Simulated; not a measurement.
# S4Sr4K4, PBE: a self-consistent calculation at fixed positions

Program: an electronic-structure code (development build), plane waves with its own PAW datasets. The cell is a known structure type with other elements put in, at an estimated volume. It was generated, and needn't be a real material.

## Input

Lengths are in Å, energies in eV and positions fractional. Keys for the starting density, mixing and convergence are left out.

```yaml
crystal:
  lattice:
    - [8.210587, 0.0, 0.0]
    - [0.0, 4.905171, 0.0]
    - [0.0, 0.0, 8.80935]
  atoms:
    - { symbol: S, position: [0.2214, 0.25, 0.3956] }
    - { symbol: S, position: [0.2786, 0.75, 0.8956] }
    - { symbol: S, position: [0.7214, 0.25, 0.1044] }
    - { symbol: S, position: [0.7786, 0.75, 0.6044] }
    - { symbol: Sr, position: [0.353, 0.25, 0.0757] }
    - { symbol: Sr, position: [0.147, 0.75, 0.5757] }
    - { symbol: Sr, position: [0.853, 0.25, 0.4243] }
    - { symbol: Sr, position: [0.647, 0.75, 0.9243] }
    - { symbol: K, position: [0.4867, 0.25, 0.6847] }
    - { symbol: K, position: [0.0133, 0.75, 0.1847] }
    - { symbol: K, position: [0.9867, 0.25, 0.8153] }
    - { symbol: K, position: [0.5133, 0.75, 0.3153] }
kpoints:
  mp_grid: { grid: [3, 4, 2], shift: [0.5, 0.5, 0.5] }
magnetization:
  spin_polarized: false
scf:
  occupations: { method: fermi_dirac }
  lower_state_search: "off"
hamiltonian:
  pseudopotentials: { kind: paw }
  xc: pbe
basis:
  ecutwfc: 420
```

## Result

- Free energy: -23946.4655 eV per cell, -1995.5388 eV per atom (its zero depends on the PAW datasets)
- Energy extrapolated to zero smearing: -23946.2658 eV per cell
- Valence electrons: 100
- k-points at the start of the run: 4
- Spin: not polarised

Electrons near each atom are the smooth valence density's integral over a sphere (radii in Å: S 1.32, Sr 1.40, K 1.40). The spheres may overlap, only waves up to 11 Å⁻¹ are summed, and the values aren't ionic charges.

| Atom | Electrons |
|---|---|
| S 1 | 5.29 |
| S 2 | 5.29 |
| S 3 | 5.29 |
| S 4 | 5.29 |
| Sr 5 | 8.11 |
| Sr 6 | 8.11 |
| Sr 7 | 8.11 |
| Sr 8 | 8.11 |
| K 9 | 7.88 |
| K 10 | 7.88 |
| K 11 | 7.88 |
| K 12 | 7.88 |

Long-wave Fourier components of the smooth valence density, as its integral over the cell times exp(-iG·r), in electrons:

| h k l | d, Å | Re | Im |
|---|---|---|---|
| 1 0 1 | 6.006 | -7.89 | 0.00 |
| 1 0 -1 | 6.006 | -7.89 | 0.00 |
| 0 0 2 | 4.405 | 1.92 | 0.00 |
| 0 1 1 | 4.286 | 1.68 | 0.00 |
| 0 1 -1 | 4.286 | -1.68 | 0.00 |
| 2 0 0 | 4.105 | 3.02 | 0.00 |
| 1 0 2 | 3.881 | -2.37 | 0.00 |
| 1 0 -2 | 3.881 | 2.37 | 0.00 |
| 1 1 1 | 3.799 | -4.12 | 0.00 |
| 1 1 -1 | 3.799 | -4.12 | 0.00 |
| 1 -1 1 | 3.799 | 4.12 | 0.00 |
| 1 -1 -1 | 3.799 | 4.12 | 0.00 |
| 2 0 1 | 3.721 | 3.38 | 0.00 |
| 2 0 -1 | 3.721 | -3.38 | 0.00 |

This state isn't known to be the ground state.
